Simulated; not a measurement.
# Ga2SiCu3Dy3, PBE: a self-consistent calculation at fixed positions

Program: an electronic-structure code (development build), plane waves with its own PAW datasets. The cell is a known structure type with other elements put in, at an estimated volume. It was generated, and needn't be a real material.

## Input

Lengths are in Å, energies in eV and positions fractional. Keys for the starting density, mixing and convergence are left out.

```yaml
crystal:
  lattice:
    - [7.06666482, 0.0, 0.0]
    - [-3.53333241, 6.11991687, 0.0]
    - [0.0, 0.0, 4.31423549]
  atoms:
    - { symbol: Ga, position: [0.3333, 0.6667, 0.0] }
    - { symbol: Ga, position: [0.6667, 0.3333, 0.0] }
    - { symbol: Si, position: [0.0, 0.0, 0.5] }
    - { symbol: Cu, position: [0.257, 0.0, 0.0], spin: 1.0 }
    - { symbol: Cu, position: [0.743, 0.743, 0.0], spin: 1.0 }
    - { symbol: Cu, position: [0.0, 0.257, 0.0], spin: 1.0 }
    - { symbol: Dy, position: [0.563, 0.0, 0.5], spin: 5.0 }
    - { symbol: Dy, position: [0.437, 0.437, 0.5], spin: 5.0 }
    - { symbol: Dy, position: [0.0, 0.563, 0.5], spin: 5.0 }
kpoints:
  mp_grid: { grid: [3, 3, 4], shift: [0.0, 0.0, 0.5] }
magnetization:
  spin_polarized: true
scf:
  occupations: { method: cold, width: 0.1154 }
hamiltonian:
  pseudopotentials: { kind: paw }
  xc: pbe
basis:
  ecutwfc: 420
```

## Result

- Free energy: -59896.4137 eV per cell, -6655.1571 eV per atom (its zero depends on the PAW datasets)
- Energy extrapolated to zero smearing: -59896.4092 eV per cell
- Valence electrons: 147
- k-points at the start of the run: 18 (the crystal's symmetry wasn't imposed)
- Spin: collinear
- Total spin moment of the cell: about 14.4 μB

Electrons near each atom are the smooth valence density's integral over a sphere (radii in Å: Ga 1.40, Si 1.40, Cu 1.40, Dy 1.40). The spheres may overlap, only waves up to 11 Å⁻¹ are summed, and the values aren't ionic charges. The spin moments are the program's own, from other spheres that don't overlap.

| Atom | Electrons | Spin moment, μB |
|---|---|---|
| Ga 1 | 12.16 | 0.01 |
| Ga 2 | 12.16 | 0.01 |
| Si 3 | 2.94 | -0.04 |
| Cu 4 | 18.36 | 0.00 |
| Cu 5 | 18.36 | 0.00 |
| Cu 6 | 18.36 | 0.00 |
| Dy 7 | 17.78 | 4.70 |
| Dy 8 | 17.78 | 4.70 |
| Dy 9 | 17.78 | 4.70 |

Long-wave Fourier components of the smooth valence density, as its integral over the cell times exp(-iG·r), in electrons:

| h k l | d, Å | Re | Im |
|---|---|---|---|
| 0 1 0 | 6.120 | -7.38 | 0.00 |
| 1 0 0 | 6.120 | -7.38 | 0.00 |
| 1 -1 0 | 6.120 | -7.39 | 0.00 |
| 0 0 1 | 4.314 | 22.5 | 0.01 |
| 1 1 0 | 3.533 | -11.4 | -11.8 |
| 1 -2 0 | 3.533 | -11.4 | -11.8 |
| 2 -1 0 | 3.533 | -11.4 | 11.8 |
| 0 1 1 | 3.526 | 14.5 | 0.00 |
| 0 1 -1 | 3.526 | 14.5 | 0.00 |
| 1 0 1 | 3.526 | 14.5 | 0.00 |
| 1 0 -1 | 3.526 | 14.5 | 0.00 |
| 1 -1 1 | 3.526 | 14.5 | 0.00 |
| 1 -1 -1 | 3.526 | 14.5 | 0.00 |
| 0 2 0 | 3.060 | 7.90 | 0.00 |

This state isn't known to be the ground state. An open f shell has many self-consistent states, and a run often ends in a higher one.
